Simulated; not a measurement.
# Pd4La4, PBE: a self-consistent calculation at fixed positions

Program: an electronic-structure code (development build), plane waves with its own PAW datasets. The cell is a known structure type with other elements put in, at an estimated volume. It was generated, and needn't be a real material.

## Input

Lengths are in Å, energies in eV and positions fractional. Keys for the starting density, mixing and convergence are left out.

```yaml
crystal:
  lattice:
    - [6.41121514, 0.0, 0.0]
    - [0.0, 4.14447719, 0.0]
    - [0.0, 0.0, 6.82039425]
  atoms:
    - { symbol: Pd, position: [0.9995, 0.25, 0.1908], spin: 1, spin_axis: [-0.46151, 0.7711, -0.43865] }
    - { symbol: Pd, position: [0.5005, 0.75, 0.6908], spin: 1, spin_axis: [0.85524, -0.51551, -0.05302] }
    - { symbol: Pd, position: [0.4995, 0.25, 0.3092], spin: 1, spin_axis: [0.1312, 0.9907, -0.03606] }
    - { symbol: Pd, position: [0.0005, 0.75, 0.8092], spin: 1, spin_axis: [-0.68333, 0.70225, 0.19978] }
    - { symbol: La, position: [0.185, 0.25, 0.59] }
    - { symbol: La, position: [0.315, 0.75, 0.09] }
    - { symbol: La, position: [0.685, 0.25, 0.91] }
    - { symbol: La, position: [0.815, 0.75, 0.41] }
kpoints:
  mp_grid: { grid: [3, 4, 3], shift: [0.5, 0.0, 0.0] }
magnetization:
  noncollinear: true
  spin_orbit: false
scf:
  occupations: { method: fermi_dirac }
hamiltonian:
  pseudopotentials: { kind: paw }
  xc: pbe
basis:
  ecutwfc: 420
```

## Result

- Free energy: -52895.3337 eV per cell, -6611.9167 eV per atom (its zero depends on the PAW datasets)
- Energy extrapolated to zero smearing: -52895.2392 eV per cell
- Valence electrons: 116
- k-points at the start of the run: 27
- Spin: spinor wavefunctions, with every site's spin moment under 0.01 μB

Electrons near each atom are the smooth valence density's integral over a sphere (radii in Å: Pd 1.40, La 1.40). The spheres may overlap, only waves up to 11 Å⁻¹ are summed, and the values aren't ionic charges.

| Atom | Electrons |
|---|---|
| Pd 1 | 17.47 |
| Pd 2 | 17.47 |
| Pd 3 | 17.47 |
| Pd 4 | 17.47 |
| La 5 | 8.44 |
| La 6 | 8.44 |
| La 7 | 8.44 |
| La 8 | 8.44 |

Long-wave Fourier components of the smooth valence density, as the integral over the cell of the density times exp(-iG·r), in electrons:

| h k l | d, Å | Re | Im |
|---|---|---|---|
| 1 0 1 | 4.671 | 12.4 | 0.00 |
| 1 0 -1 | 4.671 | 12.4 | 0.00 |
| 0 1 1 | 3.542 | -37.9 | 0.00 |
| 0 1 -1 | 3.542 | 37.9 | 0.00 |
| 0 0 2 | 3.410 | -29.5 | 0.00 |
| 2 0 0 | 3.206 | 36.8 | 0.00 |
| 1 1 1 | 3.100 | 13.2 | 0.00 |
| 1 1 -1 | 3.100 | 13.2 | 0.00 |
| 1 -1 1 | 3.100 | -13.2 | 0.00 |
| 1 -1 -1 | 3.100 | -13.2 | 0.00 |
| 1 0 2 | 3.011 | -13.4 | 0.00 |
| 1 0 -2 | 3.011 | 13.4 | 0.00 |
| 2 0 1 | 2.901 | 6.27 | 0.00 |
| 2 0 -1 | 2.901 | -6.27 | 0.00 |

This state isn't known to be the ground state.
